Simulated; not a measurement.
# F6NdCs2Na, a composed functional: a self-consistent calculation at fixed positions

Program: an electronic-structure code (development build), plane waves with its own PAW datasets. The cell is a known structure type with other elements put in, at an estimated volume. It was generated, and needn't be a real material.

## Input

Lengths are in Å, energies in eV and positions fractional. Keys for the starting density, mixing and convergence are left out.

```yaml
crystal:
  lattice:
    - [0.0, 4.603965, 4.603965]
    - [4.603965, 0.0, 4.603965]
    - [4.603965, 4.603965, 0.0]
  atoms:
    - { symbol: F, position: [0.75, 0.25, 0.25] }
    - { symbol: F, position: [0.25, 0.75, 0.25] }
    - { symbol: F, position: [0.25, 0.75, 0.75] }
    - { symbol: F, position: [0.75, 0.25, 0.75] }
    - { symbol: F, position: [0.25, 0.25, 0.75] }
    - { symbol: F, position: [0.75, 0.75, 0.25] }
    - { symbol: Nd, position: [0.0, 0.0, 0.0], spin: 3.0 }
    - { symbol: Cs, position: [0.25, 0.25, 0.25] }
    - { symbol: Cs, position: [0.75, 0.75, 0.75] }
    - { symbol: Na, position: [0.5, 0.5, 0.5] }
kpoints:
  mp_grid: { grid: [4, 4, 4], shift: [0.0, 0.0, 0.0] }
magnetization:
  spin_polarized: true
scf:
  occupations: { method: fermi_dirac }
hamiltonian:
  pseudopotentials: { kind: paw }
  xc: { exchange: { rpw86: 0.46, pbe: 0.54 }, correlation: pbe }
basis:
  ecutwfc: 420
```

## Result

- Free energy: -25126.3295 eV per cell, -2512.6329 eV per atom (its zero depends on the PAW datasets)
- Energy extrapolated to zero smearing: -25126.3232 eV per cell
- Valence electrons: 83
- k-points at the start of the run: 8
- Spin: collinear
- Total spin moment of the cell: about 3.0 μB

Electrons near each atom are the smooth valence density's integral over a sphere (radii in Å: F 0.96, Nd 1.40, Cs 1.40, Na 1.40). The spheres may overlap, only waves up to 11 Å⁻¹ are summed, and the values aren't ionic charges. The spin moments are the program's own, from other spheres that don't overlap.

| Atom | Electrons | Spin moment, μB |
|---|---|---|
| F 1 | 6.69 | -0.01 |
| F 2 | 6.69 | -0.01 |
| F 3 | 6.69 | -0.01 |
| F 4 | 6.69 | -0.01 |
| F 5 | 6.69 | -0.01 |
| F 6 | 6.69 | -0.01 |
| Nd 7 | 11.54 | 2.88 |
| Cs 8 | 6.69 | 0.00 |
| Cs 9 | 6.69 | 0.00 |
| Na 10 | 8.42 | 0.00 |

Long-wave Fourier components of the smooth valence density, as its integral over the cell times exp(-iG·r), in electrons:

| h k l | d, Å | Re | Im |
|---|---|---|---|
| 0 1 0 | 5.316 | 2.47 | 0.00 |
| 1 0 0 | 5.316 | 2.47 | 0.00 |
| 0 0 1 | 5.316 | 2.47 | 0.00 |
| 1 1 1 | 5.316 | 2.47 | 0.00 |
| 1 1 0 | 4.604 | 19.3 | 0.00 |
| 0 1 1 | 4.604 | 19.3 | 0.00 |
| 1 0 1 | 4.604 | 19.3 | 0.00 |
| 1 -1 0 | 3.256 | 9.52 | 0.00 |
| 0 1 -1 | 3.256 | 9.52 | 0.00 |
| 1 0 -1 | 3.256 | 9.52 | 0.00 |
| 1 1 2 | 3.256 | 9.52 | 0.00 |
| 1 2 1 | 3.256 | 9.52 | 0.00 |
| 2 1 1 | 3.256 | 9.52 | 0.00 |
| 2 2 1 | 2.776 | -0.48 | 0.00 |

This state isn't known to be the ground state. An open f shell has many self-consistent states, and a run often ends in a higher one.
